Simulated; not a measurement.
# TlK2F6Bi, PBE: a self-consistent calculation at fixed positions

Program: an electronic-structure code (development build), plane waves with its own PAW datasets. The cell is a known structure type with other elements put in, then strained and with its atoms displaced. It was generated, and needn't be a real material.

## Input

Lengths are in Å, energies in eV and positions fractional. Keys for the starting density, mixing and convergence are left out.

```yaml
crystal:
  lattice:
    - [-0.023958, 4.781477, 4.922017]
    - [4.771746, -0.019366, 4.917425]
    - [4.795774, 4.800913, -0.043394]
  atoms:
    - { symbol: Tl, position: [0.528068, 0.504798, 0.501691] }
    - { symbol: K, position: [0.263364, 0.26705, 0.2214] }
    - { symbol: K, position: [0.757396, 0.738585, 0.734906] }
    - { symbol: F, position: [0.791723, 0.195587, 0.267557] }
    - { symbol: F, position: [0.230105, 0.784806, 0.239169] }
    - { symbol: F, position: [0.243545, 0.742432, 0.813808] }
    - { symbol: F, position: [0.823732, 0.200365, 0.779863] }
    - { symbol: F, position: [0.165224, 0.214888, 0.791532] }
    - { symbol: F, position: [0.760756, 0.788906, 0.255928] }
    - { symbol: Bi, position: [0.98696, 0.006408, 0.992295] }
kpoints:
  mp_grid: { grid: [3, 3, 3], shift: [0.5, 0.5, 0.0] }
magnetization:
  spin_polarized: false
scf:
  occupations: { method: fermi_dirac }
  lower_state_search: "off"
hamiltonian:
  pseudopotentials: { kind: paw }
  xc: pbe
basis:
  ecutwfc: 420
```

## Result

- Free energy: -31770.6316 eV per cell, -3177.0632 eV per atom (its zero depends on the PAW datasets)
- Energy extrapolated to zero smearing: -31770.6316 eV per cell
- Valence electrons: 88
- k-points at the start of the run: 14
- Spin: not polarised

Electrons near each atom are the smooth valence density's integral over a sphere (radii in Å: Tl 1.40, K 1.40, F 0.96, Bi 1.40). The spheres may overlap, only waves up to 11 Å⁻¹ are summed, and the values aren't ionic charges.

| Atom | Electrons |
|---|---|
| Tl 1 | 11.15 |
| K 2 | 7.76 |
| K 3 | 7.76 |
| F 4 | 6.67 |
| F 5 | 6.66 |
| F 6 | 6.70 |
| F 7 | 6.86 |
| F 8 | 6.79 |
| F 9 | 6.69 |
| Bi 10 | 13.49 |

Long-wave Fourier components of the smooth valence density, as its integral over the cell times exp(-iG·r), in electrons:

| h k l | d, Å | Re | Im |
|---|---|---|---|
| 0 0 1 | 5.627 | 6.94 | -0.27 |
| 1 0 0 | 5.598 | 10.9 | 2.78 |
| 0 1 0 | 5.590 | 8.57 | 0.54 |
| 1 1 1 | 5.561 | 11.8 | 2.93 |
| 1 1 0 | 4.941 | 22.5 | -3.30 |
| 1 0 1 | 4.801 | 20.5 | -2.45 |
| 0 1 1 | 4.796 | 20.7 | -3.47 |
| 1 0 -1 | 3.458 | 18.1 | -10.2 |
| 0 1 -1 | 3.457 | 16.6 | 0.04 |
| 2 1 1 | 3.430 | 20.1 | -3.91 |
| 1 2 1 | 3.425 | 18.5 | -3.39 |
| 1 -1 0 | 3.393 | 18.5 | 7.71 |
| 1 1 2 | 3.393 | 17.2 | 8.01 |
| 1 1 -1 | 2.978 | -3.97 | -0.25 |

This state isn't known to be the ground state.
